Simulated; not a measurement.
# V2F6, PBE +U: a self-consistent calculation at fixed positions

Program: an electronic-structure code (development build), plane waves with its own PAW datasets. The cell matches entry 1000468 of the Crystallography Open Database, at 0.999 times its volume per atom.

## Input

Lengths are in Å, energies in eV and positions fractional. Keys for the starting density, mixing and convergence are left out.

```yaml
crystal:
  lattice:
    - [2.58279633, 1.49117506, 4.47724345]
    - [-2.58279633, 1.49117506, 4.47724345]
    - [0.0, -2.98236011, 4.47724345]
  atoms:
    - { symbol: V, position: [0.0, 0.0, 0.0] }
    - { symbol: V, position: [0.5, 0.5, 0.5] }
    - { symbol: F, position: [0.6501, 0.8499, 0.25] }
    - { symbol: F, position: [0.25, 0.6501, 0.8499] }
    - { symbol: F, position: [0.8499, 0.25, 0.6501] }
    - { symbol: F, position: [0.3499, 0.1501, 0.75] }
    - { symbol: F, position: [0.75, 0.3499, 0.1501] }
    - { symbol: F, position: [0.1501, 0.75, 0.3499] }
kpoints:
  mp_grid: { grid: [4, 4, 4], shift: [0.5, 0.5, 0.5] }
magnetization:
  spin_polarized: true
scf:
  occupations: { method: fermi_dirac }
hamiltonian:
  pseudopotentials: { kind: paw }
  xc: pbe
  hubbard:
    projectors: all-electron-ortho-atomic
    sites: [{ species: V, l: d, u: 2.12, j: 0.88 }]
basis:
  ecutwfc: 420
```

## Result

- Free energy: -10680.3699 eV per cell, -1335.0462 eV per atom (its zero depends on the PAW datasets)
- Energy extrapolated to zero smearing: -10680.3690 eV per cell
- Valence electrons: 68
- k-points at the start of the run: 32 (the crystal's symmetry wasn't imposed)
- Spin: collinear
- Total spin moment of the cell: about 0.0 μB

Electrons near each atom are the smooth valence density's integral over a sphere (radii in Å: V 1.40, F 0.96). The spheres may overlap, only waves up to 11 Å⁻¹ are summed, and the values aren't ionic charges. The spin moments are the program's own, from other spheres that don't overlap.

| Atom | Electrons | Spin moment, μB |
|---|---|---|
| V 1 | 12.90 | -1.46 |
| V 2 | 12.90 | 1.46 |
| F 3 | 6.76 | 0.00 |
| F 4 | 6.76 | 0.00 |
| F 5 | 6.76 | 0.00 |
| F 6 | 6.76 | 0.00 |
| F 7 | 6.76 | 0.00 |
| F 8 | 6.76 | 0.00 |

Long-wave Fourier components of the smooth valence density, as its integral over the cell times exp(-iG·r), in electrons:

| h k l | d, Å | Re | Im |
|---|---|---|---|
| 0 1 1 | 3.723 | 25.9 | 0.00 |
| 1 0 1 | 3.723 | 25.9 | 0.00 |
| 1 1 0 | 3.723 | 25.9 | 0.00 |
| 1 1 2 | 2.686 | 8.83 | 0.00 |
| 2 1 1 | 2.686 | 8.83 | 0.00 |
| 1 2 1 | 2.686 | 8.83 | 0.00 |
| 0 1 -1 | 2.583 | 1.53 | 0.00 |
| 1 0 -1 | 2.583 | 1.53 | 0.00 |
| 1 -1 0 | 2.583 | 1.53 | 0.00 |
| 2 2 2 | 2.239 | -13.7 | 0.00 |
| 0 1 2 | 2.237 | -18.9 | 0.00 |
| 1 0 2 | 2.237 | 18.9 | 0.00 |
| 2 0 1 | 2.237 | -18.9 | 0.00 |
| 0 2 1 | 2.237 | 18.9 | 0.00 |

This state isn't known to be the ground state.
